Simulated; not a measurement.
# Se4TiZr, a composed functional: a self-consistent calculation at fixed positions

Program: an electronic-structure code (development build), plane waves with its own PAW datasets. The cell matches entry 1523424 of the Crystallography Open Database, at 1.029 times its volume per atom.

## Input

Lengths are in Å, energies in eV and positions fractional. Keys for the starting density, mixing and convergence are left out.

```yaml
crystal:
  lattice:
    - [6.15860658, 0.0, 0.0]
    - [0.0, 3.70425042, 0.0]
    - [0.0, 0.0, 6.25956734]
  atoms:
    - { symbol: Se, position: [0.25, 0.0, 0.33] }
    - { symbol: Se, position: [0.75, 0.0, 0.67] }
    - { symbol: Ti, position: [0.0, 0.0, 0.0], spin: 1.0 }
    - { symbol: Se, position: [0.25, 0.5, 0.83] }
    - { symbol: Se, position: [0.75, 0.5, 0.17] }
    - { symbol: Zr, position: [0.0, 0.5, 0.5] }
kpoints:
  mp_grid: { grid: [2, 3, 2], shift: [0, 0, 0] }
magnetization:
  spin_polarized: true
scf:
  occupations: { method: gaussian, width: 0.0129 }
hamiltonian:
  pseudopotentials: { kind: paw }
  xc:
    exchange: pbe
    correlation: pbe
    exx: { coeff: 0.149, omega: 0.337 }
total_charge: 1
basis:
  ecutwfc: 420
```

## Result

The hybrid ran on the mesh above. Its free energy and density were then corrected to a 3×5×3 mesh, by adding the change that a PBE run showed between the two meshes.

- Free energy: -28580.2134 eV per cell, -4763.3689 eV per atom (its zero depends on the PAW datasets)
- Valence electrons: 87
- k-points at the start of the run: 8
- Spin: collinear, with every site's spin moment under 0.01 μB

Electrons near each atom are the smooth valence density's integral over a sphere (radii in Å: Se 1.40, Ti 1.40, Zr 1.40). The spheres may overlap, only waves up to 11 Å⁻¹ are summed, and the values aren't ionic charges.

| Atom | Electrons |
|---|---|
| Se 1 | 15.01 |
| Se 2 | 15.01 |
| Ti 3 | 10.68 |
| Se 4 | 14.96 |
| Se 5 | 14.96 |
| Zr 6 | 10.04 |

Long-wave Fourier components of the smooth valence density, as its integral over the cell times exp(-iG·r), in electrons:

| h k l | d, Å | Re | Im |
|---|---|---|---|
| 0 0 1 | 6.260 | 0.52 | 0.00 |
| 1 0 0 | 6.159 | 20.0 | 0.00 |
| 1 0 1 | 4.390 | 0.83 | 0.00 |
| 1 0 -1 | 4.390 | 0.88 | 0.00 |
| 0 1 0 | 3.704 | 1.07 | 0.00 |
| 0 1 1 | 3.188 | -8.02 | 0.00 |
| 0 1 -1 | 3.188 | -8.02 | 0.00 |
| 1 1 0 | 3.174 | 1.26 | 0.00 |
| 1 -1 0 | 3.174 | 1.26 | 0.00 |
| 0 0 2 | 3.130 | -10.4 | 0.00 |
| 2 0 0 | 3.079 | -30.8 | 0.00 |
| 1 1 1 | 2.831 | -24.5 | 0.00 |
| 1 1 -1 | 2.831 | 48.7 | 0.00 |
| 1 -1 1 | 2.831 | -24.5 | 0.00 |

This state isn't known to be the ground state.
